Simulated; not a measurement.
# Ni5Y, PBE: a self-consistent calculation at fixed positions

Program: an electronic-structure code (development build), plane waves with its own PAW datasets. The cell matches entry 1538662 of the Crystallography Open Database, at 1.014 times its volume per atom.

## Input

Lengths are in Å, energies in eV and positions fractional. Keys for the starting density, mixing and convergence are left out.

```yaml
crystal:
  lattice:
    - [2.451104, 4.245433, 0.0]
    - [-2.451104, 4.245433, 0.0]
    - [0.0, 0.0, 3.998112]
  atoms:
    - { symbol: Ni, position: [0.5, 0.5, 0.5] }
    - { symbol: Ni, position: [0.5, 0.0, 0.5] }
    - { symbol: Ni, position: [0.0, 0.5, 0.5] }
    - { symbol: Ni, position: [0.3333, 0.3334, 0.0] }
    - { symbol: Ni, position: [0.6666, 0.6667, 0.0] }
    - { symbol: "Y", position: [0.0, 0.0, 0.0] }
kpoints:
  mp_grid: { grid: [4, 4, 5], shift: [0.0, 0.0, 0.5] }
magnetization:
  spin_polarized: false
scf:
  occupations: { method: fermi_dirac }
  lower_state_search: "off"
hamiltonian:
  pseudopotentials: { kind: paw }
  xc: pbe
basis:
  ecutwfc: 420
```

## Result

- Free energy: -33049.3447 eV per cell, -5508.2241 eV per atom (its zero depends on the PAW datasets)
- Energy extrapolated to zero smearing: -33049.2132 eV per cell
- Valence electrons: 101
- k-points at the start of the run: 21
- Spin: not polarised

Electrons near each atom are the smooth valence density's integral over a sphere (radii in Å: Ni 1.38, Y 1.40). The spheres may overlap, only waves up to 11 Å⁻¹ are summed, and the values aren't ionic charges.

| Atom | Electrons |
|---|---|
| Ni 1 | 17.88 |
| Ni 2 | 17.88 |
| Ni 3 | 17.88 |
| Ni 4 | 17.90 |
| Ni 5 | 17.90 |
| Y 6 | 8.91 |

Long-wave Fourier components of the smooth valence density, as its integral over the cell times exp(-iG·r), in electrons:

| h k l | d, Å | Re | Im |
|---|---|---|---|
| 0 1 0 | 4.245 | -23.8 | 0.00 |
| 1 0 0 | 4.245 | -23.8 | 0.00 |
| 1 1 0 | 4.245 | -23.8 | 0.00 |
| 0 0 1 | 3.998 | -8.24 | 0.00 |
| 0 1 1 | 2.911 | 5.05 | 0.00 |
| 0 1 -1 | 2.911 | 5.05 | 0.00 |
| 1 0 1 | 2.911 | 5.05 | 0.00 |
| 1 0 -1 | 2.911 | 5.05 | 0.00 |
| 1 1 1 | 2.911 | 5.05 | 0.00 |
| 1 1 -1 | 2.911 | 5.05 | 0.00 |
| 1 -1 0 | 2.451 | 16.1 | 0.02 |
| 1 2 0 | 2.451 | 16.1 | -0.01 |
| 2 1 0 | 2.451 | 16.1 | 0.01 |
| 0 2 0 | 2.123 | 25.0 | 0.01 |

This state isn't known to be the ground state.
